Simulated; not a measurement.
# O6Pb2TeMn, PBE +U: a self-consistent calculation at fixed positions

Program: an electronic-structure code (development build), plane waves with its own PAW datasets. The cell is a crystal's, with a point defect. It was generated, and needn't be a real material.

## Input

Lengths are in Å, energies in eV and positions fractional. Keys for the starting density, mixing and convergence are left out.

```yaml
crystal:
  lattice:
    - [0.006787, 4.02168, 4.072309]
    - [3.914259, 0.128981, 3.950115]
    - [4.00966, 3.994887, 0.03358]
  atoms:
    - { symbol: O, position: [0.728212, 0.26654, 0.2574] }
    - { symbol: O, position: [0.267902, 0.736308, 0.260028] }
    - { symbol: O, position: [0.255076, 0.748864, 0.731401] }
    - { symbol: O, position: [0.735281, 0.266746, 0.738343] }
    - { symbol: O, position: [0.276058, 0.245745, 0.743246] }
    - { symbol: O, position: [0.73131, 0.746978, 0.254872] }
    - { symbol: Pb, position: [0.264842, 0.26596, 0.244603] }
    - { symbol: Pb, position: [0.736709, 0.766477, 0.74676] }
    - { symbol: Te, position: [0.51374, 0.492621, 0.487568] }
    - { symbol: Mn, position: [0.996253, 0.014628, 0.998457], spin: 4.5 }
kpoints:
  mp_grid: { grid: [4, 4, 4], shift: [0.0, 0.5, 0.5] }
magnetization:
  spin_polarized: true
scf:
  occupations: { method: fermi_dirac }
hamiltonian:
  pseudopotentials: { kind: paw }
  xc: pbe
  hubbard:
    projectors: atomic
    sites: [{ species: Mn, l: d, u_eff: 5.68 }]
    double_counting: amf
total_charge: 2
basis:
  ecutwfc: 420
```

## Result

- Free energy: -38117.3592 eV per cell, -3811.7359 eV per atom (its zero depends on the PAW datasets)
- Energy extrapolated to zero smearing: -38117.2623 eV per cell
- Valence electrons: 93
- k-points at the start of the run: 32
- Spin: collinear, with every site's spin moment under 0.01 μB

Electrons near each atom are the smooth valence density's integral over a sphere (radii in Å: O 0.95, Pb 1.40, Te 1.40, Mn 1.40). The spheres may overlap, only waves up to 11 Å⁻¹ are summed, and the values aren't ionic charges.

| Atom | Electrons |
|---|---|
| O 1 | 5.77 |
| O 2 | 5.70 |
| O 3 | 5.59 |
| O 4 | 5.71 |
| O 5 | 5.66 |
| O 6 | 5.67 |
| Pb 7 | 11.63 |
| Pb 8 | 11.64 |
| Te 9 | 15.61 |
| Mn 10 | 14.16 |

Eigenvalues of the Hubbard occupation matrices (spin up; spin down):

- Mn 10 3d: 0.10 0.23 0.37 0.99 1.00; 0.11 0.23 0.36 0.99 1.00

Long-wave Fourier components of the smooth valence density, as its integral over the cell times exp(-iG·r), in electrons:

| h k l | d, Å | Re | Im |
|---|---|---|---|
| 1 1 1 | 4.643 | -0.59 | -1.33 |
| 1 0 0 | 4.631 | -5.01 | 1.33 |
| 0 0 1 | 4.591 | -1.56 | -0.85 |
| 0 1 0 | 4.445 | -1.25 | -1.61 |
| 1 1 0 | 3.991 | 14.4 | 0.59 |
| 0 1 1 | 3.957 | 14.1 | 2.20 |
| 1 0 1 | 3.941 | 14.2 | 0.65 |
| 2 1 1 | 2.861 | 24.1 | -0.79 |
| 1 0 -1 | 2.843 | 24.0 | -1.79 |
| 1 1 2 | 2.830 | 23.8 | -0.65 |
| 1 2 1 | 2.778 | 23.1 | -3.55 |
| 1 -1 0 | 2.756 | 23.1 | 0.05 |
| 0 1 -1 | 2.750 | 23.0 | -3.71 |
| 2 1 0 | 2.438 | 3.71 | 0.30 |

This state isn't known to be the ground state.
